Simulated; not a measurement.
# La3Os2O10, r2SCAN: a self-consistent calculation at fixed positions

Program: an electronic-structure code (development build), plane waves with its own PAW datasets. The cell is disordered. It was generated, and needn't be a real material.

## Input

Lengths are in Å, energies in eV and positions fractional. Keys for the starting density, mixing and convergence are left out.

```yaml
crystal:
  lattice:
    - [5.847511, 0.827484, -1.921865]
    - [-0.048497, 6.638166, 0.152627]
    - [1.038395, -0.669687, 5.24359]
  atoms:
    - { symbol: La, position: [0.492944, 0.772019, 0.323955] }
    - { symbol: La, position: [0.684032, 0.318499, 0.993411] }
    - { symbol: La, position: [0.224327, 0.036892, 0.816744] }
    - { symbol: Os, position: [0.784982, 0.85353, 0.835549] }
    - { symbol: Os, position: [0.995106, 0.712422, 0.271857] }
    - { symbol: O, position: [0.29198, 0.438627, 0.225642] }
    - { symbol: O, position: [0.26954, 0.360725, 0.590597] }
    - { symbol: O, position: [0.664873, 0.437446, 0.535548] }
    - { symbol: O, position: [0.087813, 0.210255, 0.395691] }
    - { symbol: O, position: [0.988961, 0.480594, 0.54344] }
    - { symbol: O, position: [0.571821, 0.12854, 0.553232] }
    - { symbol: O, position: [0.402579, 0.576588, 0.694671] }
    - { symbol: O, position: [0.425117, 0.166214, 0.260267] }
    - { symbol: O, position: [0.082662, 0.411268, 0.978608] }
    - { symbol: O, position: [0.817412, 0.208251, 0.451149] }
kpoints:
  mp_grid: { grid: [3, 3, 4], shift: [0.5, 0.0, 0.5] }
magnetization:
  spin_polarized: false
scf:
  occupations: { method: fermi_dirac, width: 0.0142 }
  lower_state_search: "off"
hamiltonian:
  pseudopotentials: { kind: paw }
  xc: r2scan
basis:
  ecutwfc: 500
```

## Result

- Free energy: -47246.0274 eV per cell, -3149.7352 eV per atom (its zero depends on the PAW datasets)
- Energy extrapolated to zero smearing: -47246.0250 eV per cell
- Valence electrons: 125
- k-points at the start of the run: 18
- Spin: not polarised

Electrons near each atom are the smooth valence density's integral over a sphere (radii in Å: La 1.40, Os 1.40, O 0.95). The spheres may overlap, only waves up to 11 Å⁻¹ are summed, and the values aren't ionic charges.

| Atom | Electrons |
|---|---|
| La 1 | 8.20 |
| La 2 | 8.09 |
| La 3 | 8.11 |
| Os 4 | 14.51 |
| Os 5 | 14.40 |
| O 6 | 5.40 |
| O 7 | 5.38 |
| O 8 | 5.42 |
| O 9 | 5.42 |
| O 10 | 5.34 |
| O 11 | 5.48 |
| O 12 | 5.45 |
| O 13 | 5.48 |
| O 14 | 5.44 |
| O 15 | 5.40 |

Long-wave Fourier components of the smooth valence density, as the integral over the cell of the density times exp(-iG·r), in electrons:

| h k l | d, Å | Re | Im |
|---|---|---|---|
| 0 1 0 | 6.567 | -8.60 | -5.82 |
| 1 0 0 | 6.118 | 4.50 | 3.41 |
| 0 0 1 | 5.316 | -13.4 | -3.71 |
| 1 1 0 | 4.735 | -13.2 | 15.4 |
| 0 1 -1 | 4.323 | 4.99 | 1.96 |
| 1 0 -1 | 4.288 | 11.4 | 7.29 |
| 1 -1 0 | 4.255 | 3.24 | 0.21 |
| 0 1 1 | 3.964 | 7.45 | 14.7 |
| 1 1 -1 | 3.858 | -7.10 | 1.64 |
| 1 0 1 | 3.784 | -4.26 | -3.00 |
| 1 -1 -1 | 3.372 | 13.4 | -11.8 |
| 0 2 0 | 3.283 | -10.1 | 6.80 |
| 1 1 1 | 3.283 | 1.16 | 6.25 |
| 1 -1 1 | 3.275 | -1.89 | 7.94 |

This state isn't known to be the ground state.
